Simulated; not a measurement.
# Pr3Tl, r2SCAN: a self-consistent calculation at fixed positions

Program: an electronic-structure code (development build), plane waves with its own PAW datasets. The cell matches entry 1537799 of the Crystallography Open Database, at 0.983 times its volume per atom.

## Input

Lengths are in Å, energies in eV and positions fractional. Keys for the starting density, mixing and convergence are left out.

```yaml
crystal:
  lattice:
    - [4.89823722, 0.0, 0.0]
    - [0.0, 4.89823722, 0.0]
    - [0.0, 0.0, 4.89823722]
  atoms:
    - { symbol: Pr, position: [0.0, 0.5, 0.5] }
    - { symbol: Pr, position: [0.5, 0.0, 0.5] }
    - { symbol: Pr, position: [0.5, 0.5, 0.0] }
    - { symbol: Tl, position: [0.0, 0.0, 0.0] }
kpoints:
  mp_grid: { grid: [4, 4, 4], shift: [0.0, 0.0, 0.0] }
magnetization:
  spin_polarized: true
scf:
  occupations: { method: fermi_dirac }
hamiltonian:
  pseudopotentials: { kind: paw }
  xc: r2scan
basis:
  ecutwfc: 500
```

## Result

- Free energy: -32306.2088 eV per cell, -8076.5522 eV per atom (its zero depends on the PAW datasets)
- Energy extrapolated to zero smearing: -32306.1082 eV per cell
- Valence electrons: 52
- k-points at the start of the run: 36 (the crystal's symmetry wasn't imposed)
- Spin: collinear
- Total spin moment of the cell: about 8.3 μB

Electrons near each atom are the smooth valence density's integral over a sphere (radii in Å: Pr 1.40, Tl 1.40). The spheres may overlap, only waves up to 11 Å⁻¹ are summed, and the values aren't ionic charges. The spin moments are the program's own, from other spheres that don't overlap.

| Atom | Electrons | Spin moment, μB |
|---|---|---|
| Pr 1 | 10.55 | 2.60 |
| Pr 2 | 10.55 | 2.60 |
| Pr 3 | 10.55 | 2.60 |
| Tl 4 | 11.46 | -0.17 |

Long-wave Fourier components of the smooth valence density, as its integral over the cell times exp(-iG·r), in electrons:

| h k l | d, Å | Re | Im |
|---|---|---|---|
| 0 0 1 | 4.898 | 0.96 | 0.00 |
| 0 1 0 | 4.898 | 0.96 | 0.00 |
| 1 0 0 | 4.898 | 0.96 | 0.00 |
| 0 1 1 | 3.464 | 1.37 | 0.00 |
| 0 1 -1 | 3.464 | 1.37 | 0.00 |
| 1 0 1 | 3.464 | 1.37 | 0.00 |
| 1 0 -1 | 3.464 | 1.37 | 0.00 |
| 1 1 0 | 3.464 | 1.37 | 0.00 |
| 1 -1 0 | 3.464 | 1.37 | 0.00 |
| 1 1 1 | 2.828 | 21.8 | 0.00 |
| 1 1 -1 | 2.828 | 21.8 | 0.00 |
| 1 -1 1 | 2.828 | 21.8 | 0.00 |
| 1 -1 -1 | 2.828 | 21.8 | 0.00 |
| 0 0 2 | 2.449 | 17.4 | 0.00 |

This state isn't known to be the ground state. An open f shell has many self-consistent states, and a run often ends in a higher one.
